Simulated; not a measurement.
# Tl2CdGeSe4, PBE with spin-orbit coupling: a self-consistent calculation at fixed positions

Program: an electronic-structure code (development build), plane waves with its own PAW datasets. The cell is a known structure type with other elements put in, then strained and with its atoms displaced. It was generated, and needn't be a real material.

## Input

Lengths are in Å, energies in eV and positions fractional. Keys for the starting density, mixing and convergence are left out.

```yaml
crystal:
  lattice:
    - [-4.159434, 4.113123, 3.490971]
    - [4.007948, -4.060367, 3.249068]
    - [3.823562, 3.724495, -3.428487]
  atoms:
    - { symbol: Tl, position: [0.473546, 0.99438, 0.469663] }
    - { symbol: Tl, position: [0.987286, 0.474046, 0.465538] }
    - { symbol: Cd, position: [0.50423, 0.528143, 0.017605] }
    - { symbol: Ge, position: [0.026977, 0.028411, 0.960633] }
    - { symbol: Se, position: [0.920384, 0.914752, 0.297563] }
    - { symbol: Se, position: [0.094461, 0.426415, 0.999376] }
    - { symbol: Se, position: [0.661835, 0.655472, 0.680389] }
    - { symbol: Se, position: [0.400428, 0.042122, 0.979092] }
kpoints:
  mp_grid: { grid: [4, 4, 4], shift: [0.5, 0.5, 0.5] }
magnetization:
  noncollinear: true
  spin_orbit: true
scf:
  occupations: { method: fermi_dirac, width: 0.0142 }
hamiltonian:
  pseudopotentials: { kind: paw_fr }
  xc: pbe
basis:
  ecutwfc: 420
```

## Result

- Free energy: -57390.4453 eV per cell, -7173.8057 eV per atom (its zero depends on the PAW datasets)
- Energy extrapolated to zero smearing: -57390.4453 eV per cell
- Valence electrons: 124
- k-points at the start of the run: 32
- Spin: spinor wavefunctions, with every site's spin moment under 0.01 μB

Electrons near each atom are the smooth valence density's integral over a sphere (radii in Å: Tl 1.40, Cd 1.40, Ge 1.40, Se 1.40). The spheres may overlap, only waves up to 11 Å⁻¹ are summed, and the values aren't ionic charges.

| Atom | Electrons |
|---|---|
| Tl 1 | 11.19 |
| Tl 2 | 11.20 |
| Cd 3 | 18.94 |
| Ge 4 | 13.26 |
| Se 5 | 15.13 |
| Se 6 | 15.09 |
| Se 7 | 15.24 |
| Se 8 | 14.97 |

Long-wave Fourier components of the smooth valence density, as its integral over the cell times exp(-iG·r), in electrons:

| h k l | d, Å | Re | Im |
|---|---|---|---|
| 1 -1 0 | 5.773 | 21.1 | 2.47 |
| 0 0 1 | 5.301 | 26.3 | -1.94 |
| 1 0 -1 | 5.214 | -3.00 | -8.24 |
| 1 0 0 | 5.135 | -0.10 | 0.22 |
| 0 1 -1 | 5.069 | -2.31 | -2.77 |
| 0 1 0 | 4.990 | 0.20 | 8.34 |
| 1 -1 1 | 3.908 | 21.2 | 7.12 |
| 1 -1 -1 | 3.902 | 18.2 | 1.63 |
| 1 1 -1 | 3.367 | -3.85 | 3.85 |
| 2 -1 -1 | 3.250 | 1.90 | 22.2 |
| 2 -1 0 | 3.232 | 1.69 | 36.8 |
| 1 -2 1 | 3.146 | -4.98 | -28.0 |
| 1 -2 0 | 3.125 | -4.76 | -41.6 |
| 1 0 -2 | 3.060 | -15.7 | -40.0 |

This state isn't known to be the ground state.
